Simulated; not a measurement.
# Zn16S15N, PBE: a self-consistent calculation at fixed positions

Program: an electronic-structure code (development build), plane waves with its own PAW datasets. The cell is a crystal's, with a point defect. It was generated, and needn't be a real material.

## Input

Lengths are in Å, energies in eV and positions fractional. Keys for the starting density, mixing and convergence are left out.

```yaml
crystal:
  lattice:
    - [-5.41927766, 5.41927766, 5.41927766]
    - [5.41927766, -5.41927766, 5.41927766]
    - [5.41927766, 5.41927766, -5.41927766]
  atoms:
    - { symbol: Zn, position: [0.0, 0.0, 0.014064115] }
    - { symbol: Zn, position: [0.0, 0.264064115, 0.75] }
    - { symbol: Zn, position: [0.0, 0.5, 0.5] }
    - { symbol: Zn, position: [0.0, 0.75, 0.25] }
    - { symbol: Zn, position: [0.264064115, 0.0, 0.75] }
    - { symbol: Zn, position: [0.25, 0.25, 0.5] }
    - { symbol: Zn, position: [0.25, 0.5, 0.25] }
    - { symbol: Zn, position: [0.25, 0.75, 0.0] }
    - { symbol: Zn, position: [0.5, 0.0, 0.5] }
    - { symbol: Zn, position: [0.5, 0.25, 0.25] }
    - { symbol: Zn, position: [0.5, 0.5, 0.0] }
    - { symbol: Zn, position: [0.5, 0.75, 0.75] }
    - { symbol: Zn, position: [0.75, 0.0, 0.25] }
    - { symbol: Zn, position: [0.75, 0.25, 0.0] }
    - { symbol: Zn, position: [0.75, 0.5, 0.75] }
    - { symbol: Zn, position: [0.735935885, 0.735935885, 0.485935885] }
    - { symbol: S, position: [0.25, 0.25, 0.25] }
    - { symbol: S, position: [0.25, 0.5, 0.0] }
    - { symbol: S, position: [0.25, 0.75, 0.75] }
    - { symbol: S, position: [0.25, 0.0, 0.5] }
    - { symbol: S, position: [0.5, 0.25, 0.0] }
    - { symbol: S, position: [0.5, 0.5, 0.75] }
    - { symbol: S, position: [0.5, 0.75, 0.5] }
    - { symbol: S, position: [0.5, 0.0, 0.25] }
    - { symbol: S, position: [0.75, 0.25, 0.75] }
    - { symbol: S, position: [0.75, 0.5, 0.5] }
    - { symbol: S, position: [0.75, 0.75, 0.25] }
    - { symbol: S, position: [0.75, 0.0, 0.0] }
    - { symbol: S, position: [0.0, 0.25, 0.5] }
    - { symbol: S, position: [0.0, 0.5, 0.25] }
    - { symbol: S, position: [0.0, 0.75, 0.0] }
    - { symbol: "N", position: [0.0, 0.0, 0.75], spin: 1.0 }
kpoints:
  mp_grid: { grid: [3, 3, 3], shift: [0.5, 0.5, 0.5] }
magnetization:
  spin_polarized: true
scf:
  occupations: { method: gaussian, width: 0.0552 }
hamiltonian:
  pseudopotentials: { kind: paw }
  xc: pbe
basis:
  ecutwfc: 420
```

## Result

- Free energy: -67040.0645 eV per cell, -2095.0020 eV per atom (its zero depends on the PAW datasets)
- Energy extrapolated to zero smearing: -67040.0645 eV per cell
- Valence electrons: 287
- k-points at the start of the run: 14 (the crystal's symmetry wasn't imposed)
- Spin: collinear

Electrons near each atom are the smooth valence density's integral over a sphere (radii in Å: Zn 1.40, S 1.32, N 1.02). The spheres may overlap, only waves up to 11 Å⁻¹ are summed, and the values aren't ionic charges. The spin moments are the program's own, from other spheres that don't overlap.

| Atom | Electrons | Spin moment, μB |
|---|---|---|
| Zn 1 | 11.35 | 0.01 |
| Zn 2 | 11.35 | 0.01 |
| Zn 3 | 11.43 | 0.00 |
| Zn 4 | 11.43 | 0.00 |
| Zn 5 | 11.35 | 0.01 |
| Zn 6 | 11.44 | 0.00 |
| Zn 7 | 11.43 | 0.00 |
| Zn 8 | 11.43 | 0.00 |
| Zn 9 | 11.43 | 0.00 |
| Zn 10 | 11.43 | 0.00 |
| Zn 11 | 11.44 | 0.00 |
| Zn 12 | 11.44 | 0.00 |
| Zn 13 | 11.43 | 0.00 |
| Zn 14 | 11.43 | 0.00 |
| Zn 15 | 11.44 | 0.00 |
| Zn 16 | 11.35 | 0.01 |
| S 17 | 5.46 | 0.00 |
| S 18 | 5.46 | 0.01 |
| S 19 | 5.46 | 0.00 |
| S 20 | 5.46 | 0.01 |
| S 21 | 5.46 | 0.01 |
| S 22 | 5.45 | 0.00 |
| S 23 | 5.46 | 0.01 |
| S 24 | 5.45 | 0.00 |
| S 25 | 5.46 | 0.00 |
| S 26 | 5.46 | 0.01 |
| S 27 | 5.46 | 0.00 |
| S 28 | 5.46 | 0.01 |
| S 29 | 5.46 | 0.01 |
| S 30 | 5.45 | 0.00 |
| S 31 | 5.46 | 0.01 |
| N 32 | 4.35 | 0.71 |

Long-wave Fourier components of the smooth valence density, as its integral over the cell times exp(-iG·r), in electrons:

| h k l | d, Å | Re | Im |
|---|---|---|---|
| 0 0 1 | 7.664 | 0.00 | -2.45 |
| 0 1 0 | 7.664 | -2.44 | 0.00 |
| 0 1 -1 | 7.664 | 0.00 | 2.44 |
| 1 0 0 | 7.664 | -2.44 | 0.00 |
| 1 0 -1 | 7.664 | 0.00 | 2.44 |
| 1 -1 0 | 7.664 | -2.45 | 0.00 |
| 1 1 -1 | 5.419 | 0.00 | 3.67 |
| 1 -1 1 | 5.419 | 0.00 | -3.82 |
| 1 -1 -1 | 5.419 | 0.00 | 3.82 |
| 0 2 -1 | 4.425 | 1.65 | 1.38 |
| 1 1 0 | 4.425 | -1.38 | -1.65 |
| 1 1 -2 | 4.425 | 1.38 | 1.65 |
| 2 0 -1 | 4.425 | 1.65 | 1.38 |
| 0 1 1 | 4.425 | 1.65 | -1.47 |

This state isn't known to be the ground state.
